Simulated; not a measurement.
# GeS, r2SCAN: a self-consistent calculation at fixed positions

Program: an electronic-structure code (development build), plane waves with its own PAW datasets. The cell is a known structure type with other elements put in, at an estimated volume, with no exact symmetry. It was generated, and needn't be a real material. It carries a charge of +1 e.

## Input

Lengths are in Å, energies in eV and positions fractional. Keys for the starting density, mixing and convergence are left out.

```yaml
crystal:
  lattice:
    - [-0.03638794, 2.68593215, 2.50316466]
    - [2.77627507, -0.11098842, 2.57776514]
    - [2.72544611, 2.70970367, -0.06015946]
  atoms:
    - { symbol: Ge, position: [0.965383, 0.047037, 0.011335], spin: 0.5 }
    - { symbol: S, position: [0.479702, 0.480327, 0.4804], spin: 0.5 }
kpoints:
  mp_grid: { grid: [6, 6, 6], shift: [0.5, 0.0, 0.0] }
magnetization:
  spin_polarized: true
scf:
  occupations: { method: fermi_dirac, width: 0.0642 }
hamiltonian:
  pseudopotentials: { kind: paw }
  xc: r2scan
basis:
  ecutwfc: 500
total_charge: 1.0
```

## Result

- Free energy: -5216.8479 eV per cell, -2608.4239 eV per atom (its zero depends on the PAW datasets)
- Energy extrapolated to zero smearing: -5216.8431 eV per cell
- Valence electrons: 19
- k-points at the start of the run: 108
- Spin: collinear, with every site's spin moment under 0.01 μB

Electrons near each atom are the smooth valence density's integral over a sphere (radii in Å: Ge 1.40, S 1.32). The spheres may overlap, only waves up to 11 Å⁻¹ are summed, and the values aren't ionic charges.

| Atom | Electrons |
|---|---|
| Ge 1 | 12.28 |
| S 2 | 4.99 |

Long-wave Fourier components of the smooth valence density, as the integral over the cell of the density times exp(-iG·r), in electrons:

| h k l | d, Å | Re | Im |
|---|---|---|---|
| 0 1 0 | 3.200 | 6.61 | -3.22 |
| 0 0 1 | 3.125 | 7.00 | -1.03 |
| 1 0 0 | 3.080 | 6.80 | 1.75 |
| 1 1 1 | 3.030 | 7.09 | -2.36 |
| 0 1 1 | 2.768 | 10.6 | -2.70 |
| 1 0 1 | 2.750 | 11.0 | 1.84 |
| 1 1 0 | 2.568 | 10.4 | -0.20 |
| 1 -1 0 | 1.982 | 7.03 | 3.57 |
| 0 1 -1 | 1.926 | 7.53 | -1.58 |
| 1 1 2 | 1.921 | 7.45 | -1.27 |
| 1 2 1 | 1.887 | 6.76 | -2.74 |
| 1 0 -1 | 1.879 | 7.16 | 1.97 |
| 2 1 1 | 1.831 | 7.18 | 0.67 |
| 1 -1 1 | 1.688 | 5.55 | 2.79 |

This state isn't known to be the ground state.
